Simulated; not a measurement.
# Pb4S4, PBE: a self-consistent calculation at fixed positions

Program: an electronic-structure code (development build), plane waves with its own PAW datasets. The cell is a crystal's, with a point defect. It was generated, and needn't be a real material.

## Input

Lengths are in Å, energies in eV and positions fractional. Keys for the starting density, mixing and convergence are left out.

```yaml
crystal:
  lattice:
    - [6.049954, 5.614099, 0.00961]
    - [3.046333, -2.828704, 0.072921]
    - [0.960245, 0.133538, -11.356905]
  atoms:
    - { symbol: Pb, position: [0.405359, 0.765029, 0.36345] }
    - { symbol: Pb, position: [0.919665, 0.682102, 0.38996] }
    - { symbol: Pb, position: [0.147703, 0.286485, 0.64969] }
    - { symbol: S, position: [0.627913, 0.212919, 0.607817] }
    - { symbol: S, position: [0.146886, 0.253017, 0.422226] }
    - { symbol: S, position: [0.615983, 0.206544, 0.394342] }
    - { symbol: S, position: [0.347499, 0.729455, 0.604031] }
    - { symbol: Pb, position: [0.814749, 0.724955, 0.593706] }
kpoints:
  mp_grid: { grid: [3, 4, 2], shift: [0.5, 0.0, 0.5] }
magnetization:
  spin_polarized: false
scf:
  occupations: { method: fermi_dirac }
  lower_state_search: "off"
hamiltonian:
  pseudopotentials: { kind: paw }
  xc: pbe
total_charge: -2
basis:
  ecutwfc: 420
```

## Result

- Free energy: -51224.9400 eV per cell, -6403.1175 eV per atom (its zero depends on the PAW datasets)
- Energy extrapolated to zero smearing: -51224.8774 eV per cell
- Valence electrons: 82
- k-points at the start of the run: 12
- Spin: not polarised

Electrons near each atom are the smooth valence density's integral over a sphere (radii in Å: Pb 1.40, S 1.32). The spheres may overlap, only waves up to 11 Å⁻¹ are summed, and the values aren't ionic charges.

| Atom | Electrons |
|---|---|
| Pb 1 | 12.00 |
| Pb 2 | 12.28 |
| Pb 3 | 12.08 |
| S 4 | 5.31 |
| S 5 | 5.39 |
| S 6 | 5.30 |
| S 7 | 5.32 |
| Pb 8 | 12.39 |

Long-wave Fourier components of the smooth valence density, as its integral over the cell times exp(-iG·r), in electrons:

| h k l | d, Å | Re | Im |
|---|---|---|---|
| 0 0 1 | 11.366 | -56.5 | 0.43 |
| 1 0 0 | 8.213 | 5.54 | -0.60 |
| 1 0 1 | 6.876 | -3.76 | 3.96 |
| 1 0 -1 | 6.457 | -5.08 | -8.20 |
| 0 0 2 | 5.683 | 6.90 | 0.30 |
| 1 0 2 | 4.825 | 3.51 | 1.41 |
| 1 0 -2 | 4.535 | 0.60 | 11.3 |
| 0 1 0 | 4.144 | -5.49 | 11.2 |
| 2 0 0 | 4.106 | -2.66 | 7.19 |
| 2 0 1 | 3.946 | 13.8 | -18.3 |
| 0 1 1 | 3.933 | 14.7 | -10.2 |
| 0 1 -1 | 3.855 | -6.80 | -7.93 |
| 1 1 0 | 3.812 | -16.5 | -1.38 |
| 0 0 3 | 3.789 | 26.8 | -1.44 |

This state isn't known to be the ground state.
